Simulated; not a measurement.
# Sn3Rh3B3, r2SCAN: a self-consistent calculation at fixed positions

Program: an electronic-structure code (development build), plane waves with its own PAW datasets. The cell is a known structure type with other elements put in, then strained and with its atoms displaced. It was generated, and needn't be a real material.

## Input

Lengths are in Å, energies in eV and positions fractional. Keys for the starting density, mixing and convergence are left out.

```yaml
crystal:
  lattice:
    - [3.167424, 5.5382, -0.071005]
    - [-3.324307, 5.628777, -0.098865]
    - [0.013924, -0.049018, 3.234578]
  atoms:
    - { symbol: Sn, position: [0.749846, 0.259001, 0.475766] }
    - { symbol: Sn, position: [0.304754, 0.955364, 0.599354] }
    - { symbol: Sn, position: [0.991712, 0.740424, 0.506895] }
    - { symbol: Rh, position: [0.995799, 0.989413, 0.982149] }
    - { symbol: B, position: [0.388967, 0.625222, 0.967323] }
    - { symbol: B, position: [0.594181, 0.998174, 0.955264] }
    - { symbol: B, position: [0.997282, 0.404808, 0.994827] }
    - { symbol: Rh, position: [0.344742, 0.315079, 0.447167] }
    - { symbol: Rh, position: [0.664228, 0.650592, 0.505612] }
kpoints:
  mp_grid: { grid: [3, 3, 6], shift: [0.5, 0.0, 0.0] }
magnetization:
  spin_polarized: false
scf:
  occupations: { method: methfessel_paxton, width: 0.0304 }
  lower_state_search: "off"
hamiltonian:
  pseudopotentials: { kind: paw }
  xc: r2scan
basis:
  ecutwfc: 500
```

## Result

- Free energy: -37819.3604 eV per cell, -4202.1512 eV per atom (its zero depends on the PAW datasets)
- Energy extrapolated to zero smearing: -37819.3605 eV per cell
- Valence electrons: 102
- k-points at the start of the run: 28
- Spin: not polarised

Electrons near each atom are the smooth valence density's integral over a sphere (radii in Å: Sn 1.40, Rh 1.40, B 1.15). The spheres may overlap, only waves up to 11 Å⁻¹ are summed, and the values aren't ionic charges.

| Atom | Electrons |
|---|---|
| Sn 1 | 13.06 |
| Sn 2 | 13.21 |
| Sn 3 | 13.03 |
| Rh 4 | 17.62 |
| B 5 | 2.54 |
| B 6 | 2.55 |
| B 7 | 2.40 |
| Rh 8 | 16.49 |
| Rh 9 | 16.98 |

Long-wave Fourier components of the smooth valence density, as its integral over the cell times exp(-iG·r), in electrons:

| h k l | d, Å | Re | Im |
|---|---|---|---|
| 0 1 0 | 5.679 | 8.84 | 3.01 |
| 1 1 0 | 5.580 | 8.95 | -0.70 |
| 1 0 0 | 5.543 | 5.14 | 1.97 |
| 1 2 0 | 3.267 | 24.6 | -9.20 |
| 1 -1 0 | 3.245 | 18.0 | -16.6 |
| 0 0 1 | 3.233 | -30.7 | 2.91 |
| 2 1 0 | 3.189 | 23.2 | 19.9 |
| 0 2 0 | 2.840 | -7.24 | 3.10 |
| 0 1 -1 | 2.837 | 20.7 | -7.21 |
| 1 1 -1 | 2.835 | 5.22 | -0.18 |
| 1 0 -1 | 2.803 | 12.2 | -3.95 |
| 2 2 0 | 2.790 | -6.67 | -1.65 |
| 0 1 1 | 2.783 | 7.74 | 6.34 |
| 1 0 1 | 2.783 | 16.7 | -1.50 |

This state isn't known to be the ground state.
